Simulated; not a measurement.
# Fe8Cr8P8, a composed functional: a self-consistent calculation at fixed positions

Program: an electronic-structure code (development build), plane waves with its own PAW datasets. The cell is a slab in vacuum. It was generated, and needn't be a real material.

## Input

Lengths are in Å, energies in eV and positions fractional. Keys for the starting density, mixing and convergence are left out.

```yaml
crystal:
  lattice:
    - [6.768519, 0.0, 0.0]
    - [-0.249294, 6.152959, 0.0]
    - [0.0, 0.0, 17.704264]
  atoms:
    - { symbol: Fe, position: [0.510879, 0.181264, 0.154665] }
    - { symbol: Fe, position: [0.568479, 0.189956, 0.356977] }
    - { symbol: Fe, position: [0.060973, 0.388841, 0.041508] }
    - { symbol: Fe, position: [0.024834, 0.368985, 0.250982] }
    - { symbol: Fe, position: [0.890463, 0.625924, 0.157286] }
    - { symbol: Fe, position: [0.927533, 0.736695, 0.354248] }
    - { symbol: Fe, position: [0.453879, 0.84305, 0.056328] }
    - { symbol: Fe, position: [0.400865, 0.909117, 0.247239] }
    - { symbol: Cr, position: [0.175875, 0.060413, 0.152195] }
    - { symbol: Cr, position: [0.124584, 0.026776, 0.366165] }
    - { symbol: Cr, position: [0.664317, 0.42774, 0.046419] }
    - { symbol: Cr, position: [0.648334, 0.45893, 0.264413] }
    - { symbol: Cr, position: [0.290359, 0.522008, 0.139596] }
    - { symbol: Cr, position: [0.229132, 0.524816, 0.347341] }
    - { symbol: Cr, position: [0.810272, 0.982257, 0.045186] }
    - { symbol: Cr, position: [0.789025, 0.978111, 0.251496] }
    - { symbol: P, position: [0.585332, 0.747923, 0.154466] }
    - { symbol: P, position: [0.585413, 0.79024, 0.36538] }
    - { symbol: P, position: [0.075685, 0.726295, 0.049487] }
    - { symbol: P, position: [0.073262, 0.807992, 0.253753] }
    - { symbol: P, position: [0.821024, 0.282254, 0.169283] }
    - { symbol: P, position: [0.876649, 0.319487, 0.362535] }
    - { symbol: P, position: [0.359792, 0.232872, 0.057351] }
    - { symbol: P, position: [0.318924, 0.283322, 0.263783] }
kpoints:
  mp_grid: { grid: [3, 3, 1], shift: [0.0, 0.5, 0.0] }
magnetization:
  spin_polarized: false
scf:
  occupations: { method: gaussian, width: 0.0746 }
  lower_state_search: "off"
hamiltonian:
  pseudopotentials: { kind: paw }
  xc: { exchange: { rpw86: 0.89, rpbe: 0.11 }, correlation: lyp }
basis:
  ecutwfc: 420
```

## Result

- Free energy: -69364.7632 eV per cell, -2890.1985 eV per atom (its zero depends on the PAW datasets)
- Energy extrapolated to zero smearing: -69364.6945 eV per cell
- Valence electrons: 280
- k-points at the start of the run: 5
- Spin: not polarised

Electrons near each atom are the smooth valence density's integral over a sphere (radii in Å: Fe 1.40, Cr 1.40, P 1.39). The spheres may overlap, only waves up to 11 Å⁻¹ are summed, and the values aren't ionic charges.

| Atom | Electrons |
|---|---|
| Fe 1 | 16.57 |
| Fe 2 | 15.76 |
| Fe 3 | 15.89 |
| Fe 4 | 16.69 |
| Fe 5 | 16.32 |
| Fe 6 | 16.23 |
| Fe 7 | 15.86 |
| Fe 8 | 16.08 |
| Cr 9 | 13.53 |
| Cr 10 | 13.30 |
| Cr 11 | 13.15 |
| Cr 12 | 13.55 |
| Cr 13 | 13.53 |
| Cr 14 | 13.39 |
| Cr 15 | 13.00 |
| Cr 16 | 13.59 |
| P 17 | 5.26 |
| P 18 | 4.43 |
| P 19 | 4.88 |
| P 20 | 5.39 |
| P 21 | 5.51 |
| P 22 | 4.83 |
| P 23 | 5.28 |
| P 24 | 5.35 |

Long-wave Fourier components of the smooth valence density, as its integral over the cell times exp(-iG·r), in electrons:

| h k l | d, Å | Re | Im |
|---|---|---|---|
| 0 0 1 | 17.704 | 60.5 | -200 |
| 0 0 2 | 8.852 | -48.7 | -31.9 |
| 1 0 0 | 6.763 | 6.20 | 2.65 |
| 1 0 1 | 6.318 | -8.83 | -0.93 |
| 1 0 -1 | 6.318 | -8.01 | 7.45 |
| 0 1 0 | 6.153 | -1.20 | -10.5 |
| 0 0 3 | 5.901 | 38.0 | -29.6 |
| 0 1 1 | 5.812 | -15.8 | -5.07 |
| 0 1 -1 | 5.812 | -0.28 | -3.22 |
| 1 0 2 | 5.374 | -3.99 | 16.0 |
| 1 0 -2 | 5.374 | 0.78 | -12.1 |
| 0 1 2 | 5.052 | -7.03 | 10.5 |
| 0 1 -2 | 5.052 | 0.43 | -3.15 |
| 1 -1 0 | 4.646 | -20.3 | -10.6 |

This state isn't known to be the ground state.
